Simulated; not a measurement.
# InS, r2SCAN50: a self-consistent calculation at fixed positions

Program: an electronic-structure code (development build), plane waves with its own PAW datasets. The cell is a known structure type with other elements put in, at an estimated volume. It was generated, and needn't be a real material.

## Input

Lengths are in Å, energies in eV and positions fractional. Keys for the starting density, mixing and convergence are left out.

```yaml
crystal:
  lattice:
    - [0.0, 2.733564, 2.733564]
    - [2.733564, 0.0, 2.733564]
    - [2.733564, 2.733564, 0.0]
  atoms:
    - { symbol: In, position: [0.5, 0.5, 0.5] }
    - { symbol: S, position: [0.0, 0.0, 0.0] }
kpoints:
  mp_grid: { grid: [3, 3, 3], shift: [0, 0, 0] }
magnetization:
  spin_polarized: false
scf:
  occupations: { method: fermi_dirac, width: 0.0949 }
hamiltonian:
  pseudopotentials: { kind: paw }
  xc: r2scan50
basis:
  ecutwfc: 500
```

## Result

The hybrid ran on the mesh above. Its free energy and density were then corrected to a 6×6×6 mesh, by adding the change that an r2SCAN run showed between the two meshes.

- Free energy: -6517.4310 eV per cell, -3258.7155 eV per atom (its zero depends on the PAW datasets)
- Valence electrons: 19
- k-points at the start of the run: 4
- Spin: not polarised

Electrons near each atom are the smooth valence density's integral over a sphere (radii in Å: In 1.40, S 1.32). The spheres may overlap, only waves up to 11 Å⁻¹ are summed, and the values aren't ionic charges.

| Atom | Electrons |
|---|---|
| In 1 | 11.39 |
| S 2 | 5.39 |

Long-wave Fourier components of the smooth valence density, as the integral over the cell of the density times exp(-iG·r), in electrons:

| h k l | d, Å | Re | Im |
|---|---|---|---|
| 0 0 1 | 3.156 | -5.00 | 0.00 |
| 0 1 0 | 3.156 | -5.00 | 0.00 |
| 1 0 0 | 3.156 | -5.00 | 0.00 |
| 1 1 1 | 3.156 | -5.00 | 0.00 |
| 0 1 1 | 2.734 | 9.16 | 0.00 |
| 1 0 1 | 2.734 | 9.16 | 0.00 |
| 1 1 0 | 2.734 | 9.16 | 0.00 |
| 0 1 -1 | 1.933 | 5.19 | 0.00 |
| 1 0 -1 | 1.933 | 5.19 | 0.00 |
| 1 1 2 | 1.933 | 5.19 | 0.00 |
| 1 2 1 | 1.933 | 5.19 | 0.00 |
| 1 -1 0 | 1.933 | 5.19 | 0.00 |
| 2 1 1 | 1.933 | 5.19 | 0.00 |
| 1 1 -1 | 1.648 | -3.37 | 0.00 |

A later search on this cell and these settings reached a state 59 meV per atom lower, so the state above isn't the ground state.
